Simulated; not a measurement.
# Hf6Si6N4, revPBE: a self-consistent calculation at fixed positions

Program: an electronic-structure code (development build), plane waves with its own PAW datasets. The cell is a slab in vacuum. It was generated, and needn't be a real material.

## Input

Lengths are in Å, energies in eV and positions fractional. Keys for the starting density, mixing and convergence are left out.

```yaml
crystal:
  lattice:
    - [5.163681, 0.0, 0.0]
    - [1.33152, -3.437585, 0.0]
    - [0.0, 0.0, 28.16281188]
  atoms:
    - { symbol: Hf, position: [0.726814, 0.171756, 0.69569825] }
    - { symbol: Hf, position: [0.276105, 0.874377, 0.46787437] }
    - { symbol: Si, position: [0.355751, 0.880258, 0.69818355] }
    - { symbol: Si, position: [0.710996, 0.177616, 0.47519273] }
    - { symbol: Si, position: [0.787307, 0.090093, 0.34189441] }
    - { symbol: Si, position: [0.281014, 0.860409, 0.56661012] }
    - { symbol: Si, position: [0.195128, 0.912772, 0.37556259] }
    - { symbol: Si, position: [0.809802, 0.129, 0.59770339] }
    - { symbol: "N", position: [0.606585, 0.722585, 0.32840407] }
    - { symbol: "N", position: [0.47044, 0.340533, 0.55426527] }
    - { symbol: "N", position: [0.428063, 0.28125, 0.40433383] }
    - { symbol: "N", position: [0.640189, 0.760594, 0.62833704] }
    - { symbol: Hf, position: [0.143733, 0.441721, 0.30181645] }
    - { symbol: Hf, position: [0.87815, 0.593592, 0.53795689] }
    - { symbol: Hf, position: [0.898993, 0.590839, 0.41780376] }
    - { symbol: Hf, position: [0.16144, 0.490114, 0.63876801] }
kpoints:
  mp_grid: { grid: [4, 5, 1], shift: [0.5, 0.0, 0.0] }
magnetization:
  spin_polarized: false
scf:
  occupations: { method: fermi_dirac }
  lower_state_search: "off"
hamiltonian:
  pseudopotentials: { kind: paw }
  xc: revpbe
efield:
  axis: 3
  dipole_correction: true
basis:
  ecutwfc: 420
```

## Result

- Free energy: -99743.2420 eV per cell, -6233.9526 eV per atom (its zero depends on the PAW datasets)
- Energy extrapolated to zero smearing: -99743.0982 eV per cell
- Valence electrons: 200
- k-points at the start of the run: 10
- Spin: not polarised

Electrons near each atom are the smooth valence density's integral over a sphere (radii in Å: Hf 1.40, Si 1.40, N 1.02). The spheres may overlap, only waves up to 11 Å⁻¹ are summed, and the values aren't ionic charges.

| Atom | Electrons |
|---|---|
| Hf 1 | 23.98 |
| Hf 2 | 24.13 |
| Si 3 | 3.53 |
| Si 4 | 3.71 |
| Si 5 | 3.82 |
| Si 6 | 3.97 |
| Si 7 | 3.85 |
| Si 8 | 4.08 |
| N 9 | 4.65 |
| N 10 | 4.80 |
| N 11 | 4.57 |
| N 12 | 4.65 |
| Hf 13 | 23.78 |
| Hf 14 | 24.26 |
| Hf 15 | 24.24 |
| Hf 16 | 24.13 |

Long-wave Fourier components of the smooth valence density, as its integral over the cell times exp(-iG·r), in electrons:

| h k l | d, Å | Re | Im |
|---|---|---|---|
| 0 0 1 | 28.163 | -138 | 6.80 |
| 0 0 2 | 14.081 | 20.3 | -5.10 |
| 0 0 3 | 9.388 | 36.0 | -6.13 |
| 0 0 4 | 7.041 | -5.98 | 19.4 |
| 0 0 5 | 5.633 | -33.0 | -24.4 |
| 1 0 0 | 4.815 | 37.5 | -3.91 |
| 1 0 1 | 4.746 | -49.4 | -8.52 |
| 1 0 -1 | 4.746 | -5.44 | 14.5 |
| 0 0 6 | 4.694 | 17.6 | 15.0 |
| 1 0 2 | 4.556 | 17.9 | 5.20 |
| 1 0 -2 | 4.556 | -3.44 | -6.33 |
| 1 0 3 | 4.284 | 20.8 | 6.13 |
| 1 0 -3 | 4.284 | -9.68 | -10.5 |
| 0 0 7 | 4.023 | 27.0 | 5.75 |

This state isn't known to be the ground state.
